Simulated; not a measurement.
# IrRb2F6, a composed functional: a self-consistent calculation at fixed positions

Program: an electronic-structure code (development build), plane waves with its own PAW datasets. The cell is strained, with displaced atoms. It was generated, and needn't be a real material.

## Input

Lengths are in Å, energies in eV and positions fractional. Keys for the starting density, mixing and convergence are left out.

```yaml
crystal:
  lattice:
    - [2.926485, 5.083937, -0.004387]
    - [-2.925647, 5.083454, 0.003215]
    - [-0.006103, -0.000543, 4.681709]
  atoms:
    - { symbol: Ir, position: [0.998207, 0.995808, 0.475814] }
    - { symbol: Rb, position: [0.695124, 0.641282, 0.180534] }
    - { symbol: Rb, position: [0.320117, 0.392004, 0.812461] }
    - { symbol: F, position: [0.207636, 0.100672, 0.241898] }
    - { symbol: F, position: [0.702161, 0.180488, 0.268746] }
    - { symbol: F, position: [0.142548, 0.69896, 0.303261] }
    - { symbol: F, position: [0.324741, 0.842201, 0.746344] }
    - { symbol: F, position: [0.89114, 0.833892, 0.724515] }
    - { symbol: F, position: [0.831807, 0.339349, 0.741202] }
kpoints:
  mp_grid: { grid: [2, 2, 3], shift: [0, 0, 0] }
magnetization:
  spin_polarized: false
scf:
  occupations: { method: fermi_dirac }
hamiltonian:
  pseudopotentials: { kind: paw }
  xc: { exchange: pbesol, correlation: pbesol, exx: { coeff: 0.152 } }
total_charge: 2
basis:
  ecutwfc: 420
```

## Result

The hybrid ran on the mesh above. Its free energy and density were then corrected to a 4×4×4 mesh, by adding the change that a PBEsol run showed between the two meshes.

- Free energy: -23095.5008 eV per cell, -2566.1668 eV per atom (its zero depends on the PAW datasets)
- Valence electrons: 75
- k-points at the start of the run: 8
- Spin: not polarised

Electrons near each atom are the smooth valence density's integral over a sphere (radii in Å: Ir 1.40, Rb 1.40, F 0.96). The spheres may overlap, only waves up to 11 Å⁻¹ are summed, and the values aren't ionic charges.

| Atom | Electrons |
|---|---|
| Ir 1 | 16.88 |
| Rb 2 | 7.43 |
| Rb 3 | 7.43 |
| F 4 | 6.59 |
| F 5 | 6.68 |
| F 6 | 6.81 |
| F 7 | 6.56 |
| F 8 | 6.71 |
| F 9 | 6.57 |

Long-wave Fourier components of the smooth valence density, as its integral over the cell times exp(-iG·r), in electrons:

| h k l | d, Å | Re | Im |
|---|---|---|---|
| 1 1 0 | 5.084 | 19.4 | -0.15 |
| 1 0 0 | 5.072 | 17.2 | -0.81 |
| 0 1 0 | 5.072 | 13.2 | 3.25 |
| 0 0 1 | 4.682 | -11.5 | -1.31 |
| 1 0 -1 | 3.444 | -14.2 | 0.56 |
| 1 1 -1 | 3.444 | -13.0 | -2.47 |
| 0 1 1 | 3.444 | -14.9 | -6.61 |
| 1 1 1 | 3.443 | -14.3 | -3.83 |
| 0 1 -1 | 3.436 | -11.2 | 2.90 |
| 1 0 1 | 3.436 | -13.2 | -0.72 |
| 2 1 0 | 2.933 | 8.66 | 5.78 |
| 1 2 0 | 2.933 | 6.81 | -2.92 |
| 1 -1 0 | 2.926 | 5.09 | -6.91 |
| 2 2 0 | 2.542 | -11.3 | 4.76 |

This state isn't known to be the ground state.
